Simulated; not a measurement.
# SN4H12, PBE: a self-consistent calculation at fixed positions

Program: an electronic-structure code (development build), plane waves with its own PAW datasets. The system is an isolated atom, molecule or cluster in a periodic box.

## Input

Lengths are in Å, energies in eV and positions fractional. Keys for the starting density, mixing and convergence are left out.

```yaml
crystal:
  lattice:
    - [13.310453, 0.0, 0.0]
    - [0.0, 12.785658, 0.0]
    - [0.0, 0.0, 13.085727]
  atoms:
    - { symbol: S, position: [0.492896408, 0.530997098, 0.479765398] }
    - { symbol: "N", position: [0.513917381, 0.589662088, 0.604914344] }
    - { symbol: H, position: [0.459465685, 0.649188772, 0.625162948] }
    - { symbol: H, position: [0.502949223, 0.543153161, 0.657233238] }
    - { symbol: H, position: [0.583503768, 0.617978597, 0.602803865] }
    - { symbol: "N", position: [0.470699834, 0.403651375, 0.49506309] }
    - { symbol: H, position: [0.413718571, 0.382206193, 0.536574308] }
    - { symbol: H, position: [0.458704815, 0.350811228, 0.426010821] }
    - { symbol: H, position: [0.535426952, 0.365731346, 0.522959153] }
    - { symbol: "N", position: [0.606066938, 0.549860904, 0.407096746] }
    - { symbol: H, position: [0.618590878, 0.625628565, 0.399635933] }
    - { symbol: H, position: [0.663020314, 0.512909351, 0.451014999] }
    - { symbol: H, position: [0.593951903, 0.520664396, 0.342766762] }
    - { symbol: "N", position: [0.397678922, 0.595698425, 0.416829681] }
    - { symbol: H, position: [0.357133856, 0.64756954, 0.472139761] }
    - { symbol: H, position: [0.411266753, 0.635700848, 0.361490837] }
    - { symbol: H, position: [0.336979686, 0.541788158, 0.414090213] }
kpoints:
  mp_grid: { grid: [1, 1, 1], shift: [0.0, 0.0, 0.0] }
magnetization:
  spin_polarized: false
scf:
  occupations: { method: gaussian, width: 0.0147 }
  lower_state_search: "off"
hamiltonian:
  pseudopotentials: { kind: paw }
  xc: pbe
basis:
  ecutwfc: 420
```

## Result

- Free energy: -2613.2629 eV per cell, -153.7213 eV per atom (its zero depends on the PAW datasets)
- Energy extrapolated to zero smearing: -2613.2629 eV per cell
- Valence electrons: 38
- k-points at the start of the run: 1
- Spin: not polarised

Electrons near each atom are the smooth valence density's integral over a sphere (radii in Å: S 1.32, N 1.02, H 0.66). The spheres may overlap, only waves up to 11 Å⁻¹ are summed, and the values aren't ionic charges.

| Atom | Electrons |
|---|---|
| S 1 | 6.90 |
| N 2 | 5.70 |
| H 3 | 0.83 |
| H 4 | 1.16 |
| H 5 | 1.00 |
| N 6 | 5.60 |
| H 7 | 1.04 |
| H 8 | 0.77 |
| H 9 | 0.89 |
| N 10 | 5.73 |
| H 11 | 1.00 |
| H 12 | 0.87 |
| H 13 | 1.12 |
| N 14 | 5.61 |
| H 15 | 0.80 |
| H 16 | 1.19 |
| H 17 | 0.85 |

Long-wave Fourier components of the smooth valence density, as its integral over the cell times exp(-iG·r), in electrons:

| h k l | d, Å | Re | Im |
|---|---|---|---|
| 1 0 0 | 13.310 | -32.4 | -1.00 |
| 0 0 1 | 13.086 | -32.0 | -4.09 |
| 0 1 0 | 12.786 | -31.1 | 7.30 |
| 1 0 1 | 9.331 | 27.3 | 3.51 |
| 1 0 -1 | 9.331 | 27.4 | -0.93 |
| 1 1 0 | 9.221 | 26.8 | -5.46 |
| 1 -1 0 | 9.221 | 26.4 | 5.57 |
| 0 1 1 | 9.145 | 27.0 | -1.43 |
| 0 1 -1 | 9.145 | 25.6 | -8.81 |
| 1 1 1 | 7.537 | -23.0 | 0.64 |
| 1 1 -1 | 7.537 | -22.5 | 5.89 |
| 1 -1 1 | 7.537 | -22.7 | -5.69 |
| 1 -1 -1 | 7.537 | -22.1 | -2.56 |
| 2 0 0 | 6.655 | 19.8 | 1.71 |

This state isn't known to be the ground state.
